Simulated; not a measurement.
# Lu6CdNi, r2SCAN: a self-consistent calculation at fixed positions

Program: an electronic-structure code (development build), plane waves with its own PAW datasets. The cell is a known structure type with other elements put in, at an estimated volume. It was generated, and needn't be a real material.

## Input

Lengths are in Å, energies in eV and positions fractional. Keys for the starting density, mixing and convergence are left out.

```yaml
crystal:
  lattice:
    - [6.24583025, 0.0, 0.0]
    - [-3.12291512, 5.4090518, 0.0]
    - [0.0, -3.60603122, 5.61000027]
  atoms:
    - { symbol: Lu, position: [0.421, 0.23, 0.249] }
    - { symbol: Lu, position: [0.019, 0.44, 0.249] }
    - { symbol: Lu, position: [0.809, 0.828, 0.249] }
    - { symbol: Lu, position: [0.579, 0.77, 0.751] }
    - { symbol: Lu, position: [0.981, 0.56, 0.751] }
    - { symbol: Lu, position: [0.191, 0.172, 0.751] }
    - { symbol: Cd, position: [0.5, 0.0, 0.5] }
    - { symbol: Ni, position: [0.0, 0.0, 0.0] }
kpoints:
  mp_grid: { grid: [4, 4, 3], shift: [0.0, 0.5, 0.0] }
magnetization:
  spin_polarized: false
scf:
  occupations: { method: gaussian, width: 0.0215 }
  lower_state_search: "off"
hamiltonian:
  pseudopotentials: { kind: paw }
  xc: r2scan
basis:
  ecutwfc: 500
```

## Result

- Free energy: -102573.3749 eV per cell, -12821.6719 eV per atom (its zero depends on the PAW datasets)
- Energy extrapolated to zero smearing: -102573.3738 eV per cell
- Valence electrons: 188
- k-points at the start of the run: 24
- Spin: not polarised

Electrons near each atom are the smooth valence density's integral over a sphere (radii in Å: Lu 1.40, Cd 1.40, Ni 1.38). The spheres may overlap, only waves up to 11 Å⁻¹ are summed, and the values aren't ionic charges.

| Atom | Electrons |
|---|---|
| Lu 1 | 23.01 |
| Lu 2 | 23.01 |
| Lu 3 | 23.02 |
| Lu 4 | 23.01 |
| Lu 5 | 23.01 |
| Lu 6 | 23.02 |
| Cd 7 | 19.07 |
| Ni 8 | 18.56 |

Long-wave Fourier components of the smooth valence density, as its integral over the cell times exp(-iG·r), in electrons:

| h k l | d, Å | Re | Im |
|---|---|---|---|
| 0 0 1 | 5.610 | -0.31 | 0.00 |
| 0 1 -1 | 5.150 | 19.5 | 0.00 |
| 1 0 0 | 5.150 | 19.5 | 0.00 |
| 1 -1 0 | 5.150 | 19.5 | 0.00 |
| 0 1 0 | 4.550 | 18.7 | 0.00 |
| 1 0 -1 | 4.550 | 18.7 | 0.00 |
| 1 -1 1 | 4.550 | 18.7 | 0.00 |
| 0 1 -2 | 3.321 | 41.0 | 0.00 |
| 1 0 1 | 3.321 | 41.0 | 0.00 |
| 1 -1 -1 | 3.321 | 41.0 | 0.00 |
| 1 1 -1 | 3.123 | -18.8 | 0.00 |
| 1 -2 1 | 3.123 | -18.8 | 0.00 |
| 2 -1 0 | 3.123 | -18.8 | 0.00 |
| 0 1 1 | 2.858 | -15.6 | 0.00 |

This state isn't known to be the ground state.
